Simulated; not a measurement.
# YbPtGa2, PBE: a self-consistent calculation at fixed positions

Program: an electronic-structure code (development build), plane waves with its own PAW datasets. The cell is a known structure type with other elements put in, then strained and with its atoms displaced. It was generated, and needn't be a real material.

## Input

Lengths are in Å, energies in eV and positions fractional. Keys for the starting density, mixing and convergence are left out.

```yaml
crystal:
  lattice:
    - [-0.045845, 3.249099, 3.249921]
    - [3.29977, -0.08315, 3.287226]
    - [3.285518, 3.272152, -0.068898]
  atoms:
    - { symbol: Yb, position: [0.959594, 0.028598, 0.002729] }
    - { symbol: Pt, position: [0.471657, 0.533043, 0.509743] }
    - { symbol: Ga, position: [0.228941, 0.250672, 0.268975] }
    - { symbol: Ga, position: [0.71089, 0.757979, 0.764513] }
kpoints:
  mp_grid: { grid: [5, 5, 5], shift: [0.5, 0.0, 0.0] }
magnetization:
  spin_polarized: false
scf:
  occupations: { method: fermi_dirac, width: 0.0246 }
  lower_state_search: "off"
hamiltonian:
  pseudopotentials: { kind: paw }
  xc: pbe
basis:
  ecutwfc: 420
```

## Result

- Free energy: -33886.5046 eV per cell, -8471.6261 eV per atom (its zero depends on the PAW datasets)
- Energy extrapolated to zero smearing: -33886.5031 eV per cell
- Valence electrons: 68
- k-points at the start of the run: 63
- Spin: not polarised

Electrons near each atom are the smooth valence density's integral over a sphere (radii in Å: Yb 1.40, Pt 1.40, Ga 1.40). The spheres may overlap, only waves up to 11 Å⁻¹ are summed, and the values aren't ionic charges.

| Atom | Electrons |
|---|---|
| Yb 1 | 22.21 |
| Pt 2 | 16.87 |
| Ga 3 | 12.03 |
| Ga 4 | 12.04 |

Long-wave Fourier components of the smooth valence density, as its integral over the cell times exp(-iG·r), in electrons:

| h k l | d, Å | Re | Im |
|---|---|---|---|
| 0 1 0 | 3.870 | 5.95 | -0.64 |
| 0 0 1 | 3.848 | 5.24 | 0.53 |
| 1 0 0 | 3.812 | 3.98 | 2.15 |
| 1 1 1 | 3.742 | 6.47 | 2.29 |
| 0 1 1 | 3.315 | 9.52 | -4.03 |
| 1 1 0 | 3.302 | 10.3 | -2.14 |
| 1 0 1 | 3.300 | 9.61 | 3.87 |
| 0 1 -1 | 2.373 | 37.6 | -2.24 |
| 1 -1 0 | 2.361 | 35.4 | 12.2 |
| 1 0 -1 | 2.351 | 36.1 | 10.1 |
| 1 2 1 | 2.328 | 36.7 | -3.60 |
| 1 1 2 | 2.318 | 36.9 | -1.42 |
| 2 1 1 | 2.297 | 35.5 | 8.52 |
| 1 -1 1 | 2.017 | 3.66 | 2.68 |

This state isn't known to be the ground state.
